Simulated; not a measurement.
# EuCl5, r2SCAN: a self-consistent calculation at fixed positions

Program: an electronic-structure code (development build), plane waves with its own PAW datasets. The system is an isolated atom, molecule or cluster in a periodic box.

## Input

Lengths are in Å, energies in eV and positions fractional. Keys for the starting density, mixing and convergence are left out.

```yaml
crystal:
  lattice:
    - [13.515136, 0.0, 0.0]
    - [0.0, 13.274325, 0.0]
    - [0.0, 0.0, 13.10416]
  atoms:
    - { symbol: Eu, position: [0.502179787, 0.53082068, 0.508632165] }
    - { symbol: Cl, position: [0.464869747, 0.666913622, 0.662588321] }
    - { symbol: Cl, position: [0.438954437, 0.333086378, 0.526678093] }
    - { symbol: Cl, position: [0.605998015, 0.592783779, 0.337411679] }
    - { symbol: Cl, position: [0.672848507, 0.480206031, 0.605210165] }
    - { symbol: Cl, position: [0.327151493, 0.571024488, 0.422107559] }
kpoints:
  mp_grid: { grid: [1, 1, 1], shift: [0.0, 0.0, 0.0] }
magnetization:
  spin_polarized: false
scf:
  occupations: { method: fermi_dirac, width: 0.026 }
  lower_state_search: standard
hamiltonian:
  pseudopotentials: { kind: paw }
  xc: r2scan
basis:
  ecutwfc: 500
```

## Result

- Free energy: -14196.4781 eV per cell, -2366.0797 eV per atom (its zero depends on the PAW datasets)
- Energy extrapolated to zero smearing: -14196.4207 eV per cell
- Valence electrons: 52
- k-points at the start of the run: 1
- Spin: not polarised

Electrons near each atom are the smooth valence density's integral over a sphere (radii in Å: Eu 1.40, Cl 1.28). The spheres may overlap, only waves up to 11 Å⁻¹ are summed, and the values aren't ionic charges.

| Atom | Electrons |
|---|---|
| Eu 1 | 14.47 |
| Cl 2 | 6.05 |
| Cl 3 | 6.04 |
| Cl 4 | 6.05 |
| Cl 5 | 6.04 |
| Cl 6 | 6.06 |

Long-wave Fourier components of the smooth valence density, as its integral over the cell times exp(-iG·r), in electrons:

| h k l | d, Å | Re | Im |
|---|---|---|---|
| 1 0 0 | 13.515 | -40.7 | 0.39 |
| 0 1 0 | 13.274 | -41.1 | 8.93 |
| 0 0 1 | 13.104 | -41.1 | 2.98 |
| 1 1 0 | 9.470 | 31.5 | -9.22 |
| 1 -1 0 | 9.470 | 31.4 | 4.85 |
| 1 0 1 | 9.408 | 31.3 | -1.96 |
| 1 0 -1 | 9.408 | 33.7 | 4.76 |
| 0 1 1 | 9.326 | 34.0 | -4.73 |
| 0 1 -1 | 9.326 | 32.3 | -3.36 |
| 1 1 1 | 7.676 | -23.0 | 5.91 |
| 1 1 -1 | 7.676 | -28.9 | 0.47 |
| 1 -1 1 | 7.676 | -24.2 | -3.50 |
| 1 -1 -1 | 7.676 | -27.3 | -1.66 |
| 2 0 0 | 6.758 | 18.8 | 0.52 |

This state isn't known to be the ground state.
